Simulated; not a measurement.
# EuAu3B, PBEsol: a self-consistent calculation at fixed positions

Program: an electronic-structure code (development build), plane waves with its own PAW datasets. The cell is a known structure type with other elements put in, then strained and with its atoms displaced. It was generated, and needn't be a real material.

## Input

Lengths are in Å, energies in eV and positions fractional. Keys for the starting density, mixing and convergence are left out.

```yaml
crystal:
  lattice:
    - [4.293558, 0.043308, -0.048911]
    - [0.043308, 4.303238, -0.055676]
    - [-0.048911, -0.055676, 4.403559]
  atoms:
    - { symbol: Eu, position: [0.993232, 0.997672, 0.004691] }
    - { symbol: Au, position: [0.997033, 0.504762, 0.51382] }
    - { symbol: Au, position: [0.507491, 0.988618, 0.497778] }
    - { symbol: Au, position: [0.496046, 0.499314, 0.999081] }
    - { symbol: B, position: [0.495816, 0.500958, 0.502626] }
kpoints:
  mp_grid: { grid: [4, 4, 4], shift: [0.5, 0.0, 0.0] }
magnetization:
  spin_polarized: false
scf:
  occupations: { method: fermi_dirac }
  lower_state_search: "off"
hamiltonian:
  pseudopotentials: { kind: paw }
  xc: pbesol
basis:
  ecutwfc: 420
```

## Result

- Free energy: -47832.8712 eV per cell, -9566.5742 eV per atom (its zero depends on the PAW datasets)
- Energy extrapolated to zero smearing: -47832.4065 eV per cell
- Valence electrons: 77
- k-points at the start of the run: 32
- Spin: not polarised

Electrons near each atom are the smooth valence density's integral over a sphere (radii in Å: Eu 1.40, Au 1.40, B 1.15). The spheres may overlap, only waves up to 11 Å⁻¹ are summed, and the values aren't ionic charges.

| Atom | Electrons |
|---|---|
| Eu 1 | 14.86 |
| Au 2 | 18.16 |
| Au 3 | 18.15 |
| Au 4 | 18.10 |
| B 5 | 3.26 |

Long-wave Fourier components of the smooth valence density, as its integral over the cell times exp(-iG·r), in electrons:

| h k l | d, Å | Re | Im |
|---|---|---|---|
| 0 0 1 | 4.402 | -4.43 | 0.84 |
| 0 1 0 | 4.302 | -4.47 | 1.63 |
| 1 0 0 | 4.292 | -4.41 | 1.08 |
| 0 1 -1 | 3.116 | -0.72 | 0.47 |
| 1 0 -1 | 3.107 | -0.69 | -1.46 |
| 1 1 0 | 3.069 | -0.73 | 0.79 |
| 1 0 1 | 3.040 | -0.71 | 0.21 |
| 0 1 1 | 3.038 | -0.78 | -2.69 |
| 1 -1 0 | 3.009 | -0.65 | 1.38 |
| 1 1 -1 | 2.558 | 36.9 | 1.76 |
| 1 -1 1 | 2.486 | 35.8 | -1.16 |
| 1 -1 -1 | 2.481 | 35.6 | 0.56 |
| 1 1 1 | 2.478 | 35.6 | -0.01 |
| 0 0 2 | 2.201 | 31.8 | -1.51 |

This state isn't known to be the ground state.
